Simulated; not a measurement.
# Cs2Ni2Cl6, r2SCAN: a self-consistent calculation at fixed positions

Program: an electronic-structure code (development build), plane waves with its own PAW datasets. The cell is strained, with displaced atoms. It was generated, and needn't be a real material.

## Input

Lengths are in Å, energies in eV and positions fractional. Keys for the starting density, mixing and convergence are left out.

```yaml
crystal:
  lattice:
    - [3.496795, 5.871918, -0.071825]
    - [-3.916885, 6.114457, -0.100255]
    - [0.023598, -0.082463, 5.999148]
  atoms:
    - { symbol: Cs, position: [0.335425, 0.344936, 0.751354] }
    - { symbol: Cs, position: [0.664891, 0.676667, 0.229063] }
    - { symbol: Ni, position: [0.994929, 0.997571, 0.018849] }
    - { symbol: Ni, position: [0.00263, 0.025226, 0.492372] }
    - { symbol: Cl, position: [0.154977, 0.164748, 0.267235] }
    - { symbol: Cl, position: [0.83965, 0.313596, 0.73694] }
    - { symbol: Cl, position: [0.689185, 0.165424, 0.265732] }
    - { symbol: Cl, position: [0.83532, 0.850039, 0.740551] }
    - { symbol: Cl, position: [0.159644, 0.691936, 0.250185] }
    - { symbol: Cl, position: [0.319772, 0.849306, 0.753471] }
kpoints:
  mp_grid: { grid: [3, 3, 3], shift: [0.0, 0.5, 0.0] }
magnetization:
  spin_polarized: false
scf:
  occupations: { method: cold, width: 0.0341 }
  lower_state_search: "off"
hamiltonian:
  pseudopotentials: { kind: paw }
  xc: r2scan
basis:
  ecutwfc: 500
```

## Result

- Free energy: -29576.3957 eV per cell, -2957.6396 eV per atom (its zero depends on the PAW datasets)
- Energy extrapolated to zero smearing: -29576.3951 eV per cell
- Valence electrons: 96
- k-points at the start of the run: 14
- Spin: not polarised

Electrons near each atom are the smooth valence density's integral over a sphere (radii in Å: Cs 1.40, Ni 1.38, Cl 1.28). The spheres may overlap, only waves up to 11 Å⁻¹ are summed, and the values aren't ionic charges.

| Atom | Electrons |
|---|---|
| Cs 1 | 6.68 |
| Cs 2 | 6.69 |
| Ni 3 | 17.19 |
| Ni 4 | 17.38 |
| Cl 5 | 6.26 |
| Cl 6 | 6.23 |
| Cl 7 | 6.24 |
| Cl 8 | 6.20 |
| Cl 9 | 6.21 |
| Cl 10 | 6.20 |

Long-wave Fourier components of the smooth valence density, as its integral over the cell times exp(-iG·r), in electrons:

| h k l | d, Å | Re | Im |
|---|---|---|---|
| 0 1 0 | 6.493 | 35.1 | -2.39 |
| 1 0 0 | 6.112 | 34.4 | 0.62 |
| 0 0 1 | 5.997 | -1.12 | -2.56 |
| 1 1 0 | 5.981 | 34.9 | -2.18 |
| 0 1 -1 | 4.451 | -1.99 | 6.94 |
| 0 1 1 | 4.361 | 0.54 | 1.86 |
| 1 0 -1 | 4.300 | -1.93 | 3.69 |
| 1 1 -1 | 4.295 | 1.04 | 5.53 |
| 1 0 1 | 4.262 | -0.07 | -2.58 |
| 1 1 1 | 4.178 | -1.68 | 0.37 |
| 1 -1 0 | 3.700 | 28.7 | 3.24 |
| 1 2 0 | 3.614 | 27.7 | -5.20 |
| 2 1 0 | 3.415 | 27.6 | -1.50 |
| 0 2 0 | 3.246 | 12.0 | -2.73 |

This state isn't known to be the ground state.
